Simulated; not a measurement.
# Sb2Eu2Mn2F, a composed functional: a self-consistent calculation at fixed positions

Program: an electronic-structure code (development build), plane waves with its own PAW datasets. The cell is a crystal's, with a point defect. It was generated, and needn't be a real material.

## Input

Lengths are in Å, energies in eV and positions fractional. Keys for the starting density, mixing and convergence are left out.

```yaml
crystal:
  lattice:
    - [4.321464, 0.015974, -0.004866]
    - [0.015974, 4.273595, -0.029525]
    - [-0.010648, -0.064607, 9.428915]
  atoms:
    - { symbol: Sb, position: [0.009478, 0.522161, 0.320301] }
    - { symbol: Sb, position: [0.52618, 0.990582, 0.681873] }
    - { symbol: Eu, position: [0.460037, 0.99832, 0.136624] }
    - { symbol: Eu, position: [0.014329, 0.52864, 0.865243] }
    - { symbol: Mn, position: [0.99223, 0.026662, 0.50576] }
    - { symbol: Mn, position: [0.529132, 0.51946, 0.502301] }
    - { symbol: F, position: [0.964729, 0.989784, 0.990775] }
kpoints:
  mp_grid: { grid: [4, 4, 2], shift: [0.0, 0.0, 0.0] }
magnetization:
  spin_polarized: false
scf:
  occupations: { method: fermi_dirac }
  lower_state_search: "off"
hamiltonian:
  pseudopotentials: { kind: paw }
  xc:
    exchange: { pbe: { weight: 1.0, kappa: 0.762, mu: 0.1362 } }
    correlation: pbe
basis:
  ecutwfc: 420
```

## Result

- Free energy: -38680.6937 eV per cell, -5525.8134 eV per atom (its zero depends on the PAW datasets)
- Energy extrapolated to zero smearing: -38679.6366 eV per cell
- Valence electrons: 101
- k-points at the start of the run: 20
- Spin: not polarised

Electrons near each atom are the smooth valence density's integral over a sphere (radii in Å: Sb 1.40, Eu 1.40, Mn 1.40, F 0.96). The spheres may overlap, only waves up to 11 Å⁻¹ are summed, and the values aren't ionic charges.

| Atom | Electrons |
|---|---|
| Sb 1 | 13.15 |
| Sb 2 | 13.18 |
| Eu 3 | 14.65 |
| Eu 4 | 14.68 |
| Mn 5 | 14.19 |
| Mn 6 | 14.21 |
| F 7 | 6.69 |

Long-wave Fourier components of the smooth valence density, as its integral over the cell times exp(-iG·r), in electrons:

| h k l | d, Å | Re | Im |
|---|---|---|---|
| 0 0 1 | 9.428 | -13.1 | 1.09 |
| 0 0 2 | 4.714 | 13.0 | -0.30 |
| 1 0 0 | 4.321 | 6.61 | 1.19 |
| 0 1 0 | 4.273 | 6.27 | 4.45 |
| 1 0 -1 | 3.932 | 9.52 | -3.15 |
| 1 0 1 | 3.925 | 1.99 | -5.90 |
| 0 1 -1 | 3.912 | 6.81 | -0.95 |
| 0 1 1 | 3.872 | 5.42 | 3.95 |
| 1 0 -2 | 3.189 | 5.93 | -30.3 |
| 0 1 -2 | 3.188 | 7.33 | 32.2 |
| 1 0 2 | 3.182 | 5.74 | 37.4 |
| 0 1 2 | 3.145 | 2.51 | -34.9 |
| 0 0 3 | 3.143 | -14.7 | 2.53 |
| 1 1 0 | 3.050 | -10.9 | -0.03 |

This state isn't known to be the ground state.
